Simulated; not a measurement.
# P2CsGa2, PBE: a self-consistent calculation at fixed positions

Program: an electronic-structure code (development build), plane waves with its own PAW datasets. The cell is a known structure type with other elements put in, at an estimated volume. It was generated, and needn't be a real material.

## Input

Lengths are in Å, energies in eV and positions fractional. Keys for the starting density, mixing and convergence are left out.

```yaml
crystal:
  lattice:
    - [0.0, 4.243629, 0.0]
    - [4.243629, 0.0, 0.0]
    - [2.121815, 2.121815, -5.858271]
  atoms:
    - { symbol: P, position: [0.375, 0.375, 0.25] }
    - { symbol: P, position: [0.625, 0.625, 0.75] }
    - { symbol: Cs, position: [0.0, 0.0, 0.0] }
    - { symbol: Ga, position: [0.75, 0.25, 0.5] }
    - { symbol: Ga, position: [0.25, 0.75, 0.5] }
kpoints:
  mp_grid: { grid: [5, 5, 3], shift: [0.5, 0.5, 0.0] }
magnetization:
  spin_polarized: false
scf:
  occupations: { method: fermi_dirac }
  lower_state_search: "off"
hamiltonian:
  pseudopotentials: { kind: paw }
  xc: pbe
basis:
  ecutwfc: 420
```

## Result

- Free energy: -14748.7018 eV per cell, -2949.7404 eV per atom (its zero depends on the PAW datasets)
- Energy extrapolated to zero smearing: -14748.6842 eV per cell
- Valence electrons: 45
- k-points at the start of the run: 24
- Spin: not polarised

Electrons near each atom are the smooth valence density's integral over a sphere (radii in Å: P 1.39, Cs 1.40, Ga 1.40). The spheres may overlap, only waves up to 11 Å⁻¹ are summed, and the values aren't ionic charges.

| Atom | Electrons |
|---|---|
| P 1 | 4.51 |
| P 2 | 4.51 |
| Cs 3 | 6.79 |
| Ga 4 | 12.08 |
| Ga 5 | 12.08 |

Long-wave Fourier components of the smooth valence density, as its integral over the cell times exp(-iG·r), in electrons:

| h k l | d, Å | Re | Im |
|---|---|---|---|
| 0 0 1 | 5.858 | -16.6 | 0.00 |
| 0 1 0 | 3.990 | 0.62 | 0.00 |
| 0 1 1 | 3.990 | 0.62 | 0.00 |
| 1 0 0 | 3.990 | 0.62 | 0.00 |
| 1 0 1 | 3.990 | 0.62 | 0.00 |
| 1 1 1 | 3.001 | -11.6 | 0.00 |
| 1 -1 0 | 3.001 | -11.6 | 0.00 |
| 0 0 2 | 2.929 | 17.3 | 0.00 |
| 0 1 -1 | 2.874 | 5.05 | 0.00 |
| 1 0 -1 | 2.874 | 5.05 | 0.00 |
| 0 1 2 | 2.874 | 5.05 | 0.00 |
| 1 0 2 | 2.874 | 5.05 | 0.00 |
| 1 1 0 | 2.671 | 19.2 | 0.00 |
| 1 1 2 | 2.671 | 19.2 | 0.00 |

This state isn't known to be the ground state.
